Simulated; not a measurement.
# In2Li2O4C, RPBE +U: a self-consistent calculation at fixed positions

Program: an electronic-structure code (development build), plane waves with its own PAW datasets. The cell is a crystal's, with a point defect. It was generated, and needn't be a real material.

## Input

Lengths are in Å, energies in eV and positions fractional. Keys for the starting density, mixing and convergence are left out.

```yaml
crystal:
  lattice:
    - [0.010248, 4.530041, 0.084173]
    - [4.503614, 0.010248, 0.185449]
    - [2.058943, 2.18028, -4.554409]
  atoms:
    - { symbol: In, position: [0.980867, 0.990414, 0.997277] }
    - { symbol: In, position: [0.757417, 0.260428, 0.485261] }
    - { symbol: Li, position: [0.506731, 0.490216, 0.002345] }
    - { symbol: Li, position: [0.249988, 0.736483, 0.500922] }
    - { symbol: O, position: [0.246904, 0.247867, 0.506461] }
    - { symbol: O, position: [0.991255, 0.504906, 0.006104] }
    - { symbol: O, position: [0.501144, 0.9987, 0.998483] }
    - { symbol: O, position: [0.757158, 0.743299, 0.501008] }
    - { symbol: C, position: [0.452095, 0.784159, 0.711836] }
kpoints:
  mp_grid: { grid: [4, 4, 4], shift: [0.0, 0.0, 0.0] }
magnetization:
  spin_polarized: false
scf:
  occupations: { method: tetrahedron }
  lower_state_search: "off"
hamiltonian:
  pseudopotentials: { kind: paw }
  xc: rpbe
  hubbard:
    projectors: all-electron-ortho-atomic
    sites: [{ species: In, l: d, u_eff: 8.84 }]
total_charge: 1
basis:
  ecutwfc: 420
```

## Result

- Free energy: -14156.2873 eV per cell, -1572.9208 eV per atom (its zero depends on the PAW datasets)
- Valence electrons: 59
- k-points at the start of the run: 36
- Spin: not polarised

Electrons near each atom are the smooth valence density's integral over a sphere (radii in Å: In 1.40, Li 1.40, O 0.95, C 1.06). The spheres may overlap, only waves up to 11 Å⁻¹ are summed, and the values aren't ionic charges.

| Atom | Electrons |
|---|---|
| In 1 | 11.37 |
| In 2 | 11.49 |
| Li 3 | 3.34 |
| Li 4 | 3.27 |
| O 5 | 5.55 |
| O 6 | 5.57 |
| O 7 | 5.54 |
| O 8 | 5.73 |
| C 9 | 3.80 |

Eigenvalues of the Hubbard occupation matrices (for one spin):

- In 1 4d: 1.00 1.00 1.00 1.00 1.00
- In 2 4d: 1.00 1.00 1.00 1.00 1.00

Long-wave Fourier components of the smooth valence density, as its integral over the cell times exp(-iG·r), in electrons:

| h k l | d, Å | Re | Im |
|---|---|---|---|
| 0 0 1 | 4.675 | -0.55 | 2.38 |
| 0 1 0 | 4.187 | 6.81 | -3.89 |
| 1 0 0 | 4.136 | 5.03 | 7.55 |
| 1 0 1 | 4.016 | 8.72 | -7.82 |
| 0 1 1 | 3.923 | 4.25 | 8.14 |
| 1 1 1 | 3.192 | 2.05 | 2.30 |
| 1 -1 0 | 3.185 | -1.39 | 1.62 |
| 1 1 0 | 2.748 | 0.72 | -1.58 |
| 1 -1 1 | 2.673 | -0.71 | -0.07 |
| 0 1 -1 | 2.666 | 7.84 | 4.32 |
| 1 0 -1 | 2.613 | 3.22 | -1.67 |
| 1 -1 -1 | 2.593 | 2.46 | -0.04 |
| 1 1 2 | 2.537 | -0.50 | 3.91 |
| 1 0 2 | 2.523 | 4.94 | 6.81 |

This state isn't known to be the ground state.
